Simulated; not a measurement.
# CdF6SbCs2, r2SCAN with spin-orbit coupling: a self-consistent calculation at fixed positions

Program: an electronic-structure code (development build), plane waves with its own PAW datasets. The cell is a known structure type with other elements put in, then strained and with its atoms displaced. It was generated, and needn't be a real material.

## Input

Lengths are in Å, energies in eV and positions fractional. Keys for the starting density, mixing and convergence are left out.

```yaml
crystal:
  lattice:
    - [0.092804, 4.580003, 4.694018]
    - [4.731524, -0.029368, 4.81619]
    - [4.656909, 4.62756, 0.045247]
  atoms:
    - { symbol: Cd, position: [0.492728, 0.519875, 0.45362] }
    - { symbol: F, position: [0.772439, 0.249753, 0.235995] }
    - { symbol: F, position: [0.235464, 0.749063, 0.239217] }
    - { symbol: F, position: [0.203937, 0.774886, 0.774648] }
    - { symbol: F, position: [0.732391, 0.259445, 0.791114] }
    - { symbol: F, position: [0.245948, 0.217903, 0.752087] }
    - { symbol: F, position: [0.833099, 0.775039, 0.192457] }
    - { symbol: Sb, position: [0.962907, 0.005733, 0.003535] }
    - { symbol: Cs, position: [0.234303, 0.22116, 0.270376] }
    - { symbol: Cs, position: [0.734829, 0.738144, 0.808073] }
kpoints:
  mp_grid: { grid: [4, 4, 4], shift: [0.5, 0.0, 0.5] }
magnetization:
  noncollinear: true
  spin_orbit: true
scf:
  occupations: { method: gaussian, width: 0.0287 }
hamiltonian:
  pseudopotentials: { kind: paw_fr }
  xc: r2scan
basis:
  ecutwfc: 500
```

## Result

- Free energy: -30957.9374 eV per cell, -3095.7937 eV per atom (its zero depends on the PAW datasets)
- Energy extrapolated to zero smearing: -30957.9366 eV per cell
- Valence electrons: 95
- k-points at the start of the run: 32
- Spin: spinor wavefunctions, with every site's spin moment under 0.01 μB

Electrons near each atom are the smooth valence density's integral over a sphere (radii in Å: Cd 1.40, F 0.96, Sb 1.40, Cs 1.40). The spheres may overlap, only waves up to 11 Å⁻¹ are summed, and the values aren't ionic charges.

| Atom | Electrons |
|---|---|
| Cd 1 | 18.61 |
| F 2 | 6.72 |
| F 3 | 6.71 |
| F 4 | 6.71 |
| F 5 | 6.72 |
| F 6 | 6.69 |
| F 7 | 6.88 |
| Sb 8 | 13.60 |
| Cs 9 | 6.69 |
| Cs 10 | 6.69 |

Long-wave Fourier components of the smooth valence density, as its integral over the cell times exp(-iG·r), in electrons:

| h k l | d, Å | Re | Im |
|---|---|---|---|
| 0 1 0 | 5.472 | -1.53 | 1.67 |
| 1 1 1 | 5.428 | -1.47 | -1.90 |
| 0 0 1 | 5.359 | 2.99 | -5.27 |
| 1 0 0 | 5.287 | 0.57 | 1.12 |
| 1 1 0 | 4.730 | 31.5 | 1.79 |
| 0 1 1 | 4.646 | 29.7 | 5.68 |
| 1 0 1 | 4.618 | 29.0 | 8.88 |
| 1 2 1 | 3.375 | 20.2 | 4.21 |
| 0 1 -1 | 3.332 | 18.7 | -3.05 |
| 1 1 2 | 3.282 | 17.5 | 9.88 |
| 2 1 1 | 3.277 | 19.8 | 10.1 |
| 1 -1 0 | 3.268 | 18.7 | -1.53 |
| 1 0 -1 | 3.257 | 20.2 | 6.42 |
| 1 2 0 | 2.882 | -12.4 | 5.14 |

A later search on this cell and these settings reached a state 6.6 meV per atom lower, so the state above isn't the ground state.
